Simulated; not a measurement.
# Zr2Si4F10, PBE: a self-consistent calculation at fixed positions

Program: an electronic-structure code (development build), plane waves with its own PAW datasets. The cell is a known structure type with other elements put in, at an estimated volume. It was generated, and needn't be a real material.

## Input

Lengths are in Å, energies in eV and positions fractional. Keys for the starting density, mixing and convergence are left out.

```yaml
crystal:
  lattice:
    - [-6.636606, 0.0, 0.0]
    - [-1.265692, -4.255928, 2.956642]
    - [-1.265692, 4.255928, 2.956642]
  atoms:
    - { symbol: Zr, position: [0.75, 0.82941, 0.67059] }
    - { symbol: Zr, position: [0.25, 0.17059, 0.32941] }
    - { symbol: Si, position: [0.5, 0.5, 0.0] }
    - { symbol: Si, position: [0.0, 0.5, 0.0] }
    - { symbol: Si, position: [0.25, 0.81343, 0.68657] }
    - { symbol: Si, position: [0.75, 0.18657, 0.31343] }
    - { symbol: F, position: [0.25, 0.441, 0.059] }
    - { symbol: F, position: [0.75, 0.559, 0.941] }
    - { symbol: F, position: [0.0858, 0.1299, 0.7655] }
    - { symbol: F, position: [0.4142, 0.7345, 0.3701] }
    - { symbol: F, position: [0.9142, 0.8701, 0.2345] }
    - { symbol: F, position: [0.5858, 0.2655, 0.6299] }
    - { symbol: F, position: [0.6042, 0.2031, 0.1031] }
    - { symbol: F, position: [0.8958, 0.3969, 0.2969] }
    - { symbol: F, position: [0.3958, 0.7969, 0.8969] }
    - { symbol: F, position: [0.1042, 0.6031, 0.7031] }
kpoints:
  mp_grid: { grid: [3, 4, 4], shift: [0.5, 0.0, 0.0] }
magnetization:
  spin_polarized: false
scf:
  occupations: { method: fermi_dirac }
  lower_state_search: "off"
hamiltonian:
  pseudopotentials: { kind: paw }
  xc: pbe
basis:
  ecutwfc: 420
```

## Result

- Free energy: -18968.1281 eV per cell, -1185.5080 eV per atom (its zero depends on the PAW datasets)
- Energy extrapolated to zero smearing: -18967.9596 eV per cell
- Valence electrons: 110
- k-points at the start of the run: 17
- Spin: not polarised

Electrons near each atom are the smooth valence density's integral over a sphere (radii in Å: Zr 1.40, Si 1.40, F 0.96). The spheres may overlap, only waves up to 11 Å⁻¹ are summed, and the values aren't ionic charges.

| Atom | Electrons |
|---|---|
| Zr 1 | 10.26 |
| Zr 2 | 10.26 |
| Si 3 | 5.73 |
| Si 4 | 5.73 |
| Si 5 | 7.05 |
| Si 6 | 7.05 |
| F 7 | 6.93 |
| F 8 | 6.93 |
| F 9 | 6.88 |
| F 10 | 6.88 |
| F 11 | 6.88 |
| F 12 | 6.88 |
| F 13 | 6.91 |
| F 14 | 6.91 |
| F 15 | 6.91 |
| F 16 | 6.91 |

Long-wave Fourier components of the smooth valence density, as its integral over the cell times exp(-iG·r), in electrons:

| h k l | d, Å | Re | Im |
|---|---|---|---|
| 0 0 1 | 4.856 | 4.75 | 0.00 |
| 0 1 0 | 4.856 | -4.75 | 0.00 |
| 1 0 1 | 4.591 | -4.46 | 0.00 |
| 1 1 0 | 4.591 | -4.46 | 0.00 |
| 0 1 -1 | 4.256 | 2.32 | 0.00 |
| 1 1 -1 | 3.491 | 1.40 | 0.00 |
| 1 -1 1 | 3.491 | -1.40 | 0.00 |
| 1 0 -1 | 3.313 | -0.54 | 0.00 |
| 1 -1 0 | 3.313 | -0.54 | 0.00 |
| 2 0 1 | 3.068 | 17.0 | 0.00 |
| 2 1 0 | 3.068 | -17.0 | 0.00 |
| 2 0 0 | 3.050 | -6.96 | 0.00 |
| 0 1 1 | 2.957 | -16.6 | 0.00 |
| 2 1 1 | 2.726 | 18.7 | 0.00 |

This state isn't known to be the ground state.
